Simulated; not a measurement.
# Co5Ta, a composed functional: a self-consistent calculation at fixed positions

Program: an electronic-structure code (development build), plane waves with its own PAW datasets. The cell is a known structure type with other elements put in, at an estimated volume. It was generated, and needn't be a real material.

## Input

Lengths are in Å, energies in eV and positions fractional. Keys for the starting density, mixing and convergence are left out.

```yaml
crystal:
  lattice:
    - [2.35565866, 4.0801201, 0.0]
    - [-2.35565866, 4.0801201, 0.0]
    - [0.0, 0.0, 3.82387308]
  atoms:
    - { symbol: Co, position: [0.5, 0.5, 0.5] }
    - { symbol: Co, position: [0.5, 0.0, 0.5] }
    - { symbol: Co, position: [0.0, 0.5, 0.5] }
    - { symbol: Ta, position: [0.0, 0.0, 0.0] }
    - { symbol: Co, position: [0.3333, 0.3334, 0.0] }
    - { symbol: Co, position: [0.6666, 0.6667, 0.0] }
kpoints:
  mp_grid: { grid: [5, 5, 5], shift: [0.0, 0.0, 0.0] }
magnetization:
  spin_polarized: false
scf:
  occupations: { method: fermi_dirac }
  lower_state_search: "off"
hamiltonian:
  pseudopotentials: { kind: paw }
  xc: { exchange: r2scan, correlation: pbesol }
basis:
  ecutwfc: 500
```

## Result

- Free energy: -35633.0276 eV per cell, -5938.8379 eV per atom (its zero depends on the PAW datasets)
- Energy extrapolated to zero smearing: -35632.8710 eV per cell
- Valence electrons: 98
- k-points at the start of the run: 27
- Spin: not polarised

Electrons near each atom are the smooth valence density's integral over a sphere (radii in Å: Co 1.39, Ta 1.40). The spheres may overlap, only waves up to 11 Å⁻¹ are summed, and the values aren't ionic charges.

| Atom | Electrons |
|---|---|
| Co 1 | 17.15 |
| Co 2 | 17.15 |
| Co 3 | 17.15 |
| Ta 4 | 10.92 |
| Co 5 | 17.23 |
| Co 6 | 17.23 |

Long-wave Fourier components of the smooth valence density, as its integral over the cell times exp(-iG·r), in electrons:

| h k l | d, Å | Re | Im |
|---|---|---|---|
| 0 1 0 | 4.080 | -20.0 | 0.00 |
| 1 0 0 | 4.080 | -20.0 | 0.00 |
| 1 1 0 | 4.080 | -20.0 | 0.00 |
| 0 0 1 | 3.824 | -5.67 | 0.00 |
| 0 1 1 | 2.790 | 5.90 | 0.00 |
| 0 1 -1 | 2.790 | 5.90 | 0.00 |
| 1 0 1 | 2.790 | 5.90 | 0.00 |
| 1 0 -1 | 2.790 | 5.90 | 0.00 |
| 1 1 1 | 2.790 | 5.91 | 0.00 |
| 1 1 -1 | 2.790 | 5.91 | 0.00 |
| 1 -1 0 | 2.356 | 15.4 | 0.01 |
| 1 2 0 | 2.356 | 15.4 | -0.01 |
| 2 1 0 | 2.356 | 15.4 | 0.01 |
| 0 2 0 | 2.040 | 22.9 | 0.01 |

This state isn't known to be the ground state.
